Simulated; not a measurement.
# Sr2MoFeO6, r2SCAN: a self-consistent calculation at fixed positions

Program: an electronic-structure code (development build), plane waves with its own PAW datasets. The cell is strained, with displaced atoms. It was generated, and needn't be a real material.

## Input

Lengths are in Å, energies in eV and positions fractional. Keys for the starting density, mixing and convergence are left out.

```yaml
crystal:
  lattice:
    - [0.08721, 5.403545, -0.043621]
    - [5.395581, 0.08721, -0.004512]
    - [2.744597, 2.776326, -3.924488]
  atoms:
    - { symbol: Sr, position: [0.711886, 0.194772, 0.546975] }
    - { symbol: Sr, position: [0.272505, 0.794843, 0.444777] }
    - { symbol: Mo, position: [0.494555, 0.492982, 0.964725] }
    - { symbol: Fe, position: [0.991008, 0.963528, 0.051601] }
    - { symbol: O, position: [0.253725, 0.254946, 0.490627] }
    - { symbol: O, position: [0.762503, 0.757815, 0.469537] }
    - { symbol: O, position: [0.233406, 0.266443, 0.981124] }
    - { symbol: O, position: [0.248495, 0.761677, 0.994459] }
    - { symbol: O, position: [0.750512, 0.747613, 0.99219] }
    - { symbol: O, position: [0.782579, 0.253262, 0.972425] }
kpoints:
  mp_grid: { grid: [4, 4, 5], shift: [0.5, 0.0, 0.5] }
magnetization:
  spin_polarized: false
scf:
  occupations: { method: fermi_dirac, width: 0.1415 }
  lower_state_search: "off"
hamiltonian:
  pseudopotentials: { kind: paw }
  xc: r2scan
basis:
  ecutwfc: 500
```

## Result

- Free energy: -19982.2248 eV per cell, -1998.2225 eV per atom (its zero depends on the PAW datasets)
- Energy extrapolated to zero smearing: -19982.1836 eV per cell
- Valence electrons: 86
- k-points at the start of the run: 40
- Spin: not polarised

Electrons near each atom are the smooth valence density's integral over a sphere (radii in Å: Sr 1.40, Mo 1.40, Fe 1.40, O 0.95). The spheres may overlap, only waves up to 11 Å⁻¹ are summed, and the values aren't ionic charges.

| Atom | Electrons |
|---|---|
| Sr 1 | 8.13 |
| Sr 2 | 8.11 |
| Mo 3 | 13.49 |
| Fe 4 | 17.86 |
| O 5 | 5.69 |
| O 6 | 5.94 |
| O 7 | 5.85 |
| O 8 | 5.87 |
| O 9 | 5.72 |
| O 10 | 5.75 |

Long-wave Fourier components of the smooth valence density, as the integral over the cell of the density times exp(-iG·r), in electrons:

| h k l | d, Å | Re | Im |
|---|---|---|---|
| 1 0 1 | 4.474 | 3.03 | -5.85 |
| 0 1 1 | 4.439 | 4.95 | -3.62 |
| 0 1 0 | 4.434 | 6.74 | 2.71 |
| 1 0 0 | 4.407 | 2.68 | 0.22 |
| 0 0 1 | 3.900 | 20.0 | -1.66 |
| 1 1 1 | 3.880 | 20.1 | 0.00 |
| 1 -1 0 | 3.756 | 20.0 | -1.11 |
| 1 1 2 | 2.768 | 15.9 | -1.59 |
| 1 1 0 | 2.734 | 15.7 | 3.69 |
| 1 -1 1 | 2.719 | 14.7 | -3.33 |
| 2 0 1 | 2.700 | 16.8 | 0.13 |
| 0 2 1 | 2.697 | 16.2 | 4.53 |
| 1 -1 -1 | 2.692 | 16.9 | 2.50 |
| 1 0 2 | 2.357 | 5.79 | -7.81 |

This state isn't known to be the ground state. Spin polarisation was switched off, and a magnetic state may lie much lower.
